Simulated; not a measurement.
# Eu2S8K2P2, r2SCAN: a self-consistent calculation at fixed positions

Program: an electronic-structure code (development build), plane waves with its own PAW datasets. The cell is a known structure type with other elements put in, at an estimated volume. It was generated, and needn't be a real material.

## Input

Lengths are in Å, energies in eV and positions fractional. Keys for the starting density, mixing and convergence are left out.

```yaml
crystal:
  lattice:
    - [6.571437, 0.0, 0.0]
    - [0.0, 6.672405, 0.0]
    - [-2.63561, 0.0, 8.269929]
  atoms:
    - { symbol: Eu, position: [0.7287, 0.25, 0.54747] }
    - { symbol: Eu, position: [0.2713, 0.75, 0.45253] }
    - { symbol: S, position: [0.0993, 0.25, 0.845] }
    - { symbol: S, position: [0.9007, 0.75, 0.155] }
    - { symbol: S, position: [0.1298, 0.25, 0.4471] }
    - { symbol: S, position: [0.8702, 0.75, 0.5529] }
    - { symbol: S, position: [0.4951, 0.0018, 0.2558] }
    - { symbol: S, position: [0.5049, 0.5018, 0.7442] }
    - { symbol: S, position: [0.5049, 0.9982, 0.7442] }
    - { symbol: S, position: [0.4951, 0.4982, 0.2558] }
    - { symbol: K, position: [0.7735, 0.25, 0.0695] }
    - { symbol: K, position: [0.2265, 0.75, 0.9305] }
    - { symbol: P, position: [0.3015, 0.25, 0.6963] }
    - { symbol: P, position: [0.6985, 0.75, 0.3037] }
kpoints:
  mp_grid: { grid: [3, 3, 2], shift: [0.0, 0.0, 0.5] }
magnetization:
  spin_polarized: false
scf:
  occupations: { method: fermi_dirac }
  lower_state_search: standard
hamiltonian:
  pseudopotentials: { kind: paw }
  xc: r2scan
basis:
  ecutwfc: 500
```

## Result

- Free energy: -29413.4547 eV per cell, -2100.9611 eV per atom (its zero depends on the PAW datasets)
- Energy extrapolated to zero smearing: -29413.2846 eV per cell
- Valence electrons: 110
- k-points at the start of the run: 9 (the crystal's symmetry wasn't imposed)
- Spin: not polarised

Electrons near each atom are the smooth valence density's integral over a sphere (radii in Å: Eu 1.40, S 1.32, K 1.40, P 1.39). The spheres may overlap, only waves up to 11 Å⁻¹ are summed, and the values aren't ionic charges.

| Atom | Electrons |
|---|---|
| Eu 1 | 14.66 |
| Eu 2 | 14.66 |
| S 3 | 5.40 |
| S 4 | 5.40 |
| S 5 | 5.40 |
| S 6 | 5.40 |
| S 7 | 5.43 |
| S 8 | 5.43 |
| S 9 | 5.43 |
| S 10 | 5.43 |
| K 11 | 7.82 |
| K 12 | 7.82 |
| P 13 | 5.26 |
| P 14 | 5.26 |

Long-wave Fourier components of the smooth valence density, as its integral over the cell times exp(-iG·r), in electrons:

| h k l | d, Å | Re | Im |
|---|---|---|---|
| 0 0 1 | 8.270 | -22.5 | 0.00 |
| 1 0 0 | 6.261 | -9.14 | 0.00 |
| 1 0 -1 | 5.934 | -1.25 | 0.00 |
| 0 1 1 | 5.193 | 12.8 | 0.00 |
| 0 1 -1 | 5.193 | -12.8 | 0.00 |
| 1 1 0 | 4.566 | 21.5 | 0.00 |
| 1 -1 0 | 4.566 | -21.5 | 0.00 |
| 1 1 -1 | 4.434 | -7.65 | 0.00 |
| 1 -1 -1 | 4.434 | 7.65 | 0.00 |
| 1 0 1 | 4.391 | 9.45 | 0.00 |
| 0 0 2 | 4.135 | 11.5 | 0.00 |
| 1 0 -2 | 4.064 | -10.3 | 0.00 |
| 1 1 1 | 3.668 | -6.48 | -0.01 |
| 1 -1 1 | 3.668 | 6.48 | -0.01 |

This state isn't known to be the ground state.
